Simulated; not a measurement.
# Cu2Y2Ir2, PBE: a self-consistent calculation at fixed positions

Program: an electronic-structure code (development build), plane waves with its own PAW datasets. The cell is a known structure type with other elements put in, at an estimated volume. It was generated, and needn't be a real material.

## Input

Lengths are in Å, energies in eV and positions fractional. Keys for the starting density, mixing and convergence are left out.

```yaml
crystal:
  lattice:
    - [4.169891, 0.0, 0.0]
    - [-2.084945, 3.611234, 0.0]
    - [0.0, 0.0, 7.489112]
  atoms:
    - { symbol: Cu, position: [0.3333, 0.6667, 0.25] }
    - { symbol: Cu, position: [0.6666, 0.3333, 0.75] }
    - { symbol: "Y", position: [0.0, 0.0, 0.0] }
    - { symbol: "Y", position: [0.0, 0.0, 0.5] }
    - { symbol: Ir, position: [0.3333, 0.6667, 0.75] }
    - { symbol: Ir, position: [0.6666, 0.3333, 0.25] }
kpoints:
  mp_grid: { grid: [5, 5, 3], shift: [0.0, 0.0, 0.5] }
magnetization:
  spin_polarized: false
scf:
  occupations: { method: gaussian, width: 0.0149 }
  lower_state_search: "off"
hamiltonian:
  pseudopotentials: { kind: paw }
  xc: pbe
basis:
  ecutwfc: 420
```

## Result

- Free energy: -44820.8594 eV per cell, -7470.1432 eV per atom (its zero depends on the PAW datasets)
- Energy extrapolated to zero smearing: -44820.8591 eV per cell
- Valence electrons: 94
- k-points at the start of the run: 18
- Spin: not polarised

Electrons near each atom are the smooth valence density's integral over a sphere (radii in Å: Cu 1.40, Y 1.40, Ir 1.40). The spheres may overlap, only waves up to 11 Å⁻¹ are summed, and the values aren't ionic charges.

| Atom | Electrons |
|---|---|
| Cu 1 | 19.00 |
| Cu 2 | 19.00 |
| Y 3 | 8.89 |
| Y 4 | 8.89 |
| Ir 5 | 16.10 |
| Ir 6 | 16.10 |

Long-wave Fourier components of the smooth valence density, as its integral over the cell times exp(-iG·r), in electrons:

| h k l | d, Å | Re | Im |
|---|---|---|---|
| 0 0 2 | 3.745 | -42.6 | 0.00 |
| 0 1 0 | 3.611 | -14.7 | 0.00 |
| 1 0 0 | 3.611 | -14.7 | -0.01 |
| 1 -1 0 | 3.611 | -14.7 | -0.01 |
| 0 1 1 | 3.253 | 7.44 | 0.00 |
| 0 1 -1 | 3.253 | -7.44 | 0.00 |
| 1 -1 1 | 3.253 | 7.44 | 0.00 |
| 1 -1 -1 | 3.253 | -7.44 | 0.00 |
| 1 0 1 | 3.253 | -7.44 | 0.00 |
| 1 0 -1 | 3.253 | 7.44 | 0.00 |
| 0 1 2 | 2.599 | 30.7 | 0.00 |
| 0 1 -2 | 2.599 | 30.7 | 0.00 |
| 1 -1 2 | 2.599 | 30.7 | 0.01 |
| 1 -1 -2 | 2.599 | 30.7 | 0.01 |

This state isn't known to be the ground state.
